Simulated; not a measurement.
# Sc3BiCl4, PBE: a self-consistent calculation at fixed positions

Program: an electronic-structure code (development build), plane waves with its own PAW datasets. The cell is a known structure type with other elements put in, at an estimated volume. It was generated, and needn't be a real material.

## Input

Lengths are in Å, energies in eV and positions fractional. Keys for the starting density, mixing and convergence are left out.

```yaml
crystal:
  lattice:
    - [0.0, 5.59046, 0.0]
    - [4.152346, 0.0, 0.0]
    - [2.076173, 2.79523, -7.711]
  atoms:
    - { symbol: Sc, position: [0.5, 0.0, 0.0] }
    - { symbol: Sc, position: [0.19096, 0.19096, 0.61808] }
    - { symbol: Sc, position: [0.80904, 0.80904, 0.38192] }
    - { symbol: Bi, position: [0.0, 0.5, 0.0] }
    - { symbol: Cl, position: [0.53279, 0.37139, 0.25722] }
    - { symbol: Cl, position: [0.20999, 0.37139, 0.25722] }
    - { symbol: Cl, position: [0.46721, 0.62861, 0.74278] }
    - { symbol: Cl, position: [0.79001, 0.62861, 0.74278] }
kpoints:
  mp_grid: { grid: [4, 5, 3], shift: [0.5, 0.0, 0.0] }
magnetization:
  spin_polarized: false
scf:
  occupations: { method: gaussian, width: 0.0764 }
  lower_state_search: "off"
hamiltonian:
  pseudopotentials: { kind: paw }
  xc: pbe
basis:
  ecutwfc: 420
```

## Result

- Free energy: -23113.7822 eV per cell, -2889.2228 eV per atom (its zero depends on the PAW datasets)
- Energy extrapolated to zero smearing: -23113.7697 eV per cell
- Valence electrons: 76
- k-points at the start of the run: 30
- Spin: not polarised

Electrons near each atom are the smooth valence density's integral over a sphere (radii in Å: Sc 1.40, Bi 1.40, Cl 1.28). The spheres may overlap, only waves up to 11 Å⁻¹ are summed, and the values aren't ionic charges.

| Atom | Electrons |
|---|---|
| Sc 1 | 9.38 |
| Sc 2 | 9.32 |
| Sc 3 | 9.32 |
| Bi 4 | 12.93 |
| Cl 5 | 6.79 |
| Cl 6 | 6.79 |
| Cl 7 | 6.79 |
| Cl 8 | 6.79 |

Long-wave Fourier components of the smooth valence density, as its integral over the cell times exp(-iG·r), in electrons:

| h k l | d, Å | Re | Im |
|---|---|---|---|
| 0 0 1 | 7.711 | 7.57 | 0.00 |
| 1 0 0 | 5.256 | 1.52 | 0.00 |
| 1 0 1 | 5.256 | 1.52 | 0.00 |
| 0 1 0 | 4.010 | -9.82 | 0.00 |
| 0 1 1 | 4.010 | -9.82 | 0.00 |
| 0 0 2 | 3.856 | 1.01 | 0.00 |
| 1 0 2 | 3.784 | -3.88 | 0.00 |
| 1 0 -1 | 3.784 | -3.88 | 0.00 |
| 1 1 1 | 3.333 | 6.15 | 0.00 |
| 1 -1 0 | 3.333 | 6.15 | 0.00 |
| 0 1 2 | 3.230 | -2.39 | 0.00 |
| 0 1 -1 | 3.230 | -2.38 | 0.00 |
| 1 1 0 | 3.060 | -24.0 | 0.00 |
| 1 1 2 | 3.060 | -24.0 | 0.00 |

This state isn't known to be the ground state.
